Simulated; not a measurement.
# Pb6Pt8, PBE: a self-consistent calculation at fixed positions

Program: an electronic-structure code (development build), plane waves with its own PAW datasets. The cell is disordered. It was generated, and needn't be a real material.

## Input

Lengths are in Å, energies in eV and positions fractional. Keys for the starting density, mixing and convergence are left out.

```yaml
crystal:
  lattice:
    - [6.24465, 0.280537, 0.070704]
    - [0.469953, 7.416844, -0.192481]
    - [-0.389521, 0.870158, 5.422506]
  atoms:
    - { symbol: Pb, position: [0.586102, 0.183604, 0.080136] }
    - { symbol: Pb, position: [0.321002, 0.320269, 0.405185] }
    - { symbol: Pb, position: [0.443312, 0.894601, 0.463576] }
    - { symbol: Pb, position: [0.264686, 0.085389, 0.802635] }
    - { symbol: Pb, position: [0.245194, 0.427378, 0.910453] }
    - { symbol: Pb, position: [0.647576, 0.498867, 0.24554] }
    - { symbol: Pt, position: [0.635057, 0.593543, 0.737303] }
    - { symbol: Pt, position: [0.943007, 0.970114, 0.040549] }
    - { symbol: Pt, position: [0.886236, 0.290662, 0.785298] }
    - { symbol: Pt, position: [0.859089, 0.748107, 0.40494] }
    - { symbol: Pt, position: [0.137097, 0.770118, 0.75128] }
    - { symbol: Pt, position: [0.939673, 0.20668, 0.349194] }
    - { symbol: Pt, position: [0.574381, 0.838365, 0.026147] }
    - { symbol: Pt, position: [0.234435, 0.671291, 0.223078] }
kpoints:
  mp_grid: { grid: [3, 3, 4], shift: [0.0, 0.5, 0.0] }
magnetization:
  spin_polarized: false
scf:
  occupations: { method: fermi_dirac }
  lower_state_search: "off"
hamiltonian:
  pseudopotentials: { kind: paw }
  xc: pbe
basis:
  ecutwfc: 420
```

## Result

- Free energy: -171608.5744 eV per cell, -12257.7553 eV per atom (its zero depends on the PAW datasets)
- Energy extrapolated to zero smearing: -171608.4567 eV per cell
- Valence electrons: 228
- k-points at the start of the run: 19
- Spin: not polarised

Electrons near each atom are the smooth valence density's integral over a sphere (radii in Å: Pb 1.40, Pt 1.40). The spheres may overlap, only waves up to 11 Å⁻¹ are summed, and the values aren't ionic charges.

| Atom | Electrons |
|---|---|
| Pb 1 | 12.71 |
| Pb 2 | 12.55 |
| Pb 3 | 12.43 |
| Pb 4 | 12.68 |
| Pb 5 | 12.54 |
| Pb 6 | 12.52 |
| Pt 7 | 17.21 |
| Pt 8 | 17.40 |
| Pt 9 | 17.26 |
| Pt 10 | 17.30 |
| Pt 11 | 17.27 |
| Pt 12 | 17.20 |
| Pt 13 | 17.42 |
| Pt 14 | 17.29 |

Long-wave Fourier components of the smooth valence density, as its integral over the cell times exp(-iG·r), in electrons:

| h k l | d, Å | Re | Im |
|---|---|---|---|
| 0 1 0 | 7.324 | 2.09 | 15.0 |
| 1 0 0 | 6.201 | 4.93 | 2.66 |
| 0 0 1 | 5.448 | 16.2 | -5.84 |
| 1 1 0 | 5.027 | 14.7 | -12.1 |
| 0 1 1 | 4.683 | 14.5 | -5.31 |
| 1 -1 0 | 4.484 | 8.31 | 9.92 |
| 1 0 -1 | 4.236 | -15.4 | -4.34 |
| 0 1 -1 | 4.115 | 9.40 | -0.30 |
| 1 0 1 | 3.963 | 2.81 | 7.16 |
| 1 1 1 | 3.766 | 34.6 | 9.57 |
| 1 -1 -1 | 3.708 | -15.7 | 15.1 |
| 0 2 0 | 3.662 | -33.7 | 4.48 |
| 1 1 -1 | 3.627 | -10.8 | 15.5 |
| 1 2 0 | 3.326 | -17.0 | -3.73 |

This state isn't known to be the ground state.
